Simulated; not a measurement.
# Se2AsRb, PBE: a self-consistent calculation at fixed positions

Program: an electronic-structure code (development build), plane waves with its own PAW datasets. The cell is a known structure type with other elements put in, at an estimated volume. It was generated, and needn't be a real material.

## Input

Lengths are in Å, energies in eV and positions fractional. Keys for the starting density, mixing and convergence are left out.

```yaml
crystal:
  lattice:
    - [4.245595, 0.0, 0.0]
    - [-2.122797, 3.676794, 0.0]
    - [-2.122797, 1.225598, 7.691507]
  atoms:
    - { symbol: Se, position: [0.23421, 0.76579, 0.70263] }
    - { symbol: Se, position: [0.76579, 0.23421, 0.29737] }
    - { symbol: As, position: [0.5, 0.5, 0.5] }
    - { symbol: Rb, position: [0.0, 0.0, 0.0] }
kpoints:
  mp_grid: { grid: [5, 5, 3], shift: [0.5, 0.5, 0.5] }
magnetization:
  spin_polarized: false
scf:
  occupations: { method: gaussian, width: 0.0694 }
  lower_state_search: "off"
hamiltonian:
  pseudopotentials: { kind: paw }
  xc: pbe
basis:
  ecutwfc: 420
```

## Result

- Free energy: -19063.4614 eV per cell, -4765.8653 eV per atom (its zero depends on the PAW datasets)
- Energy extrapolated to zero smearing: -19063.4614 eV per cell
- Valence electrons: 56
- k-points at the start of the run: 24
- Spin: not polarised

Electrons near each atom are the smooth valence density's integral over a sphere (radii in Å: Se 1.40, As 1.40, Rb 1.40). The spheres may overlap, only waves up to 11 Å⁻¹ are summed, and the values aren't ionic charges.

| Atom | Electrons |
|---|---|
| Se 1 | 14.85 |
| Se 2 | 14.85 |
| As 3 | 13.43 |
| Rb 4 | 7.48 |

Long-wave Fourier components of the smooth valence density, as the integral over the cell of the density times exp(-iG·r), in electrons:

| h k l | d, Å | Re | Im |
|---|---|---|---|
| 0 0 1 | 7.691 | -15.0 | 0.00 |
| 0 0 2 | 3.846 | -4.03 | 0.00 |
| 1 -1 -1 | 3.631 | -3.48 | 0.00 |
| 0 1 0 | 3.631 | -3.48 | 0.00 |
| 1 0 0 | 3.631 | -3.48 | 0.00 |
| 1 0 -1 | 3.503 | -7.60 | 0.00 |
| 1 -1 0 | 3.503 | -7.60 | 0.00 |
| 0 1 1 | 3.503 | -7.60 | 0.00 |
| 0 1 -1 | 3.100 | 35.0 | 0.00 |
| 1 0 1 | 3.100 | 35.0 | 0.00 |
| 1 -1 -2 | 3.100 | 35.0 | 0.00 |
| 1 0 -2 | 2.876 | 4.32 | 0.00 |
| 1 -1 1 | 2.876 | 4.32 | 0.00 |
| 0 1 2 | 2.876 | 4.32 | 0.00 |

This state isn't known to be the ground state.
